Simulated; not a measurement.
# Tb2O4, PBE +U: a self-consistent calculation at fixed positions

Program: an electronic-structure code (development build), plane waves with its own PAW datasets. The cell is a known structure type with other elements put in, at an estimated volume. It was generated, and needn't be a real material.

## Input

Lengths are in Å, energies in eV and positions fractional. Keys for the starting density, mixing and convergence are left out.

```yaml
crystal:
  lattice:
    - [2.59827341, 2.59827341, 0.0]
    - [-2.59827341, 2.59827341, 0.0]
    - [0.0, 0.0, 5.19654682]
  atoms:
    - { symbol: Tb, position: [0.0, 0.0, 0.0], spin: 7.0 }
    - { symbol: Tb, position: [0.5, 0.5, 0.5], spin: -7.0 }
    - { symbol: O, position: [0.5, 0.0, 0.25] }
    - { symbol: O, position: [0.0, 0.5, 0.75] }
    - { symbol: O, position: [0.5, 0.0, 0.75] }
    - { symbol: O, position: [0.0, 0.5, 0.25] }
kpoints:
  mp_grid: { grid: [5, 5, 4], shift: [0.5, 0.5, 0.0] }
magnetization:
  spin_polarized: true
scf:
  occupations: { method: gaussian, width: 0.012 }
hamiltonian:
  pseudopotentials: { kind: paw }
  xc: pbe
  hubbard:
    projectors: all-electron-ortho-atomic
    sites: [{ species: Tb, l: f, u_eff: 6.35 }]
basis:
  ecutwfc: 420
```

## Result

- Free energy: -22161.7460 eV per cell, -3693.6243 eV per atom (its zero depends on the PAW datasets)
- Energy extrapolated to zero smearing: -22161.7460 eV per cell
- Valence electrons: 62
- k-points at the start of the run: 18
- Spin: collinear
- Total spin moment of the cell: about 0.0 μB

Electrons near each atom are the smooth valence density's integral over a sphere (radii in Å: Tb 1.40, O 0.95). The spheres may overlap, only waves up to 11 Å⁻¹ are summed, and the values aren't ionic charges. The spin moments are the program's own, from other spheres that don't overlap.

| Atom | Electrons | Spin moment, μB |
|---|---|---|
| Tb 1 | 16.94 | 6.36 |
| Tb 2 | 16.94 | -6.36 |
| O 3 | 5.75 | 0.00 |
| O 4 | 5.75 | 0.00 |
| O 5 | 5.75 | 0.00 |
| O 6 | 5.75 | 0.00 |

Long-wave Fourier components of the smooth valence density, as its integral over the cell times exp(-iG·r), in electrons:

| h k l | d, Å | Re | Im |
|---|---|---|---|
| 0 1 1 | 3.000 | 22.8 | 0.00 |
| 0 1 -1 | 3.000 | 22.8 | 0.00 |
| 1 0 1 | 3.000 | 22.8 | 0.00 |
| 1 0 -1 | 3.000 | 22.8 | 0.00 |
| 0 0 2 | 2.598 | 3.73 | 0.00 |
| 1 1 0 | 2.598 | 3.74 | 0.00 |
| 1 -1 0 | 2.598 | 3.74 | 0.00 |
| 0 2 0 | 1.837 | 23.9 | 0.00 |
| 1 1 2 | 1.837 | 23.9 | 0.00 |
| 1 1 -2 | 1.837 | 23.9 | 0.00 |
| 1 -1 2 | 1.837 | 23.9 | 0.00 |
| 1 -1 -2 | 1.837 | 23.9 | 0.00 |
| 2 0 0 | 1.837 | 23.9 | 0.00 |
| 0 1 3 | 1.567 | 9.81 | 0.00 |

This state isn't known to be the ground state. An open f shell has many self-consistent states, and a run often ends in a higher one.
